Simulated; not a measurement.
# Si2ThOs2, PBE: a self-consistent calculation at fixed positions

Program: an electronic-structure code (development build), plane waves with its own PAW datasets. The cell matches entry 1538228 of the Crystallography Open Database, at 1.036 times its volume per atom.

## Input

Lengths are in Å, energies in eV and positions fractional. Keys for the starting density, mixing and convergence are left out.

```yaml
crystal:
  lattice:
    - [0.0, 4.23959, 0.0]
    - [4.23959, 0.0, 0.0]
    - [2.119795, 2.119795, -4.963407]
  atoms:
    - { symbol: Si, position: [0.375, 0.375, 0.25] }
    - { symbol: Si, position: [0.625, 0.625, 0.75] }
    - { symbol: Th, position: [0.0, 0.0, 0.0] }
    - { symbol: Os, position: [0.75, 0.25, 0.5] }
    - { symbol: Os, position: [0.25, 0.75, 0.5] }
kpoints:
  mp_grid: { grid: [5, 5, 4], shift: [0.5, 0.5, 0.5] }
magnetization:
  spin_polarized: false
scf:
  occupations: { method: fermi_dirac }
  lower_state_search: "off"
hamiltonian:
  pseudopotentials: { kind: paw }
  xc: pbe
basis:
  ecutwfc: 420
```

## Result

- Free energy: -37278.1443 eV per cell, -7455.6289 eV per atom (its zero depends on the PAW datasets)
- Energy extrapolated to zero smearing: -37278.0956 eV per cell
- Valence electrons: 52
- k-points at the start of the run: 30
- Spin: not polarised

Electrons near each atom are the smooth valence density's integral over a sphere (radii in Å: Si 1.40, Th 1.40, Os 1.40). The spheres may overlap, only waves up to 11 Å⁻¹ are summed, and the values aren't ionic charges.

| Atom | Electrons |
|---|---|
| Si 1 | 3.94 |
| Si 2 | 3.94 |
| Th 3 | 8.52 |
| Os 4 | 15.02 |
| Os 5 | 15.02 |

Long-wave Fourier components of the smooth valence density, as its integral over the cell times exp(-iG·r), in electrons:

| h k l | d, Å | Re | Im |
|---|---|---|---|
| 0 0 1 | 4.963 | -18.2 | 0.00 |
| 0 1 0 | 3.899 | 3.22 | 0.00 |
| 0 1 1 | 3.899 | 3.22 | 0.00 |
| 1 0 0 | 3.899 | 3.22 | 0.00 |
| 1 0 1 | 3.899 | 3.22 | 0.00 |
| 1 1 1 | 2.998 | -12.3 | 0.00 |
| 1 -1 0 | 2.998 | -12.3 | 0.00 |
| 0 1 2 | 2.608 | 3.67 | 0.00 |
| 0 1 -1 | 2.608 | 3.66 | 0.00 |
| 1 0 2 | 2.608 | 3.67 | 0.00 |
| 1 0 -1 | 2.608 | 3.66 | 0.00 |
| 1 1 0 | 2.566 | 17.7 | 0.00 |
| 1 1 2 | 2.566 | 17.7 | 0.00 |
| 1 -1 1 | 2.566 | 17.7 | 0.00 |

This state isn't known to be the ground state.
